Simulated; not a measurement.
# FeCl2Pt2H4, PBE +U: a self-consistent calculation at fixed positions

Program: an electronic-structure code (development build), plane waves with its own PAW datasets. The cell is a known structure type with other elements put in, at an estimated volume. It was generated, and needn't be a real material.

## Input

Lengths are in Å, energies in eV and positions fractional. Keys for the starting density, mixing and convergence are left out.

```yaml
crystal:
  lattice:
    - [3.85115926, 4.47582723, 0.0]
    - [3.85115926, -4.47582723, 0.0]
    - [0.54191623, 0.0, -3.77000008]
  atoms:
    - { symbol: Fe, position: [0.0, 0.0, 0.0], spin: 4.0 }
    - { symbol: Cl, position: [0.23866, 0.23866, 0.44156], spin: 0.0 }
    - { symbol: Cl, position: [0.76134, 0.76134, 0.55844], spin: 0.0 }
    - { symbol: Pt, position: [0.24273, 0.75727, 0.0], spin: 0.0 }
    - { symbol: Pt, position: [0.75727, 0.24273, 0.0], spin: 0.0 }
    - { symbol: H, position: [0.4224, 0.7704, 0.901], spin: 0.0 }
    - { symbol: H, position: [0.2296, 0.5776, 0.099], spin: 0.0 }
    - { symbol: H, position: [0.5776, 0.2296, 0.099], spin: 0.0 }
    - { symbol: H, position: [0.7704, 0.4224, 0.901], spin: 0.0 }
kpoints:
  mp_grid: { grid: [3, 3, 5], shift: [0.0, 0.0, 0.0] }
magnetization:
  spin_polarized: true
scf:
  occupations: { method: methfessel_paxton, width: 0.1343 }
  lower_state_search: "off"
hamiltonian:
  pseudopotentials: { kind: paw }
  xc: pbe
  hubbard:
    projectors: all-electron-ortho-atomic
    sites: [{ species: Fe, l: d, u_eff: 1.54 }]
basis:
  ecutwfc: 420
```

## Result

- Free energy: -31723.6339 eV per cell, -3524.8482 eV per atom (its zero depends on the PAW datasets)
- Energy extrapolated to zero smearing: -31723.6339 eV per cell
- Valence electrons: 70
- k-points at the start of the run: 16
- Spin: collinear
- Total spin moment of the cell: about 4.0 μB

Electrons near each atom are the smooth valence density's integral over a sphere (radii in Å: Fe 1.40, Cl 1.28, Pt 1.40, H 0.66). The spheres may overlap, only waves up to 11 Å⁻¹ are summed, and the values aren't ionic charges. The spin moments are the program's own, from other spheres that don't overlap.

| Atom | Electrons | Spin moment, μB |
|---|---|---|
| Fe 1 | 15.80 | 3.13 |
| Cl 2 | 6.15 | 0.06 |
| Cl 3 | 6.15 | 0.06 |
| Pt 4 | 18.16 | 0.03 |
| Pt 5 | 18.16 | 0.03 |
| H 6 | 1.74 | 0.01 |
| H 7 | 1.74 | 0.01 |
| H 8 | 1.74 | 0.01 |
| H 9 | 1.74 | 0.01 |

Eigenvalues of the Hubbard occupation matrices (spin up; spin down):

- Fe 1 3d: 0.97 0.98 1.00 1.00 1.00; 0.04 0.15 0.21 0.23 0.93

Long-wave Fourier components of the smooth valence density, as its integral over the cell times exp(-iG·r), in electrons:

| h k l | d, Å | Re | Im |
|---|---|---|---|
| 0 1 0 | 5.804 | 15.1 | 0.00 |
| 1 0 0 | 5.804 | 15.1 | 0.00 |
| 1 -1 0 | 4.476 | -6.68 | 0.00 |
| 1 1 0 | 3.812 | 30.9 | 0.00 |
| 0 0 1 | 3.770 | 32.2 | 0.00 |
| 0 1 1 | 3.331 | 8.27 | 0.00 |
| 1 0 1 | 3.331 | 8.27 | 0.00 |
| 0 1 -1 | 3.016 | 14.0 | 0.00 |
| 1 0 -1 | 3.016 | 14.0 | 0.00 |
| 0 2 0 | 2.902 | -17.2 | 0.00 |
| 2 0 0 | 2.902 | -17.2 | 0.00 |
| 1 1 1 | 2.894 | 39.9 | 0.00 |
| 1 -1 1 | 2.883 | -17.2 | 0.00 |
| 1 -1 -1 | 2.883 | -17.2 | 0.00 |

This state isn't known to be the ground state.
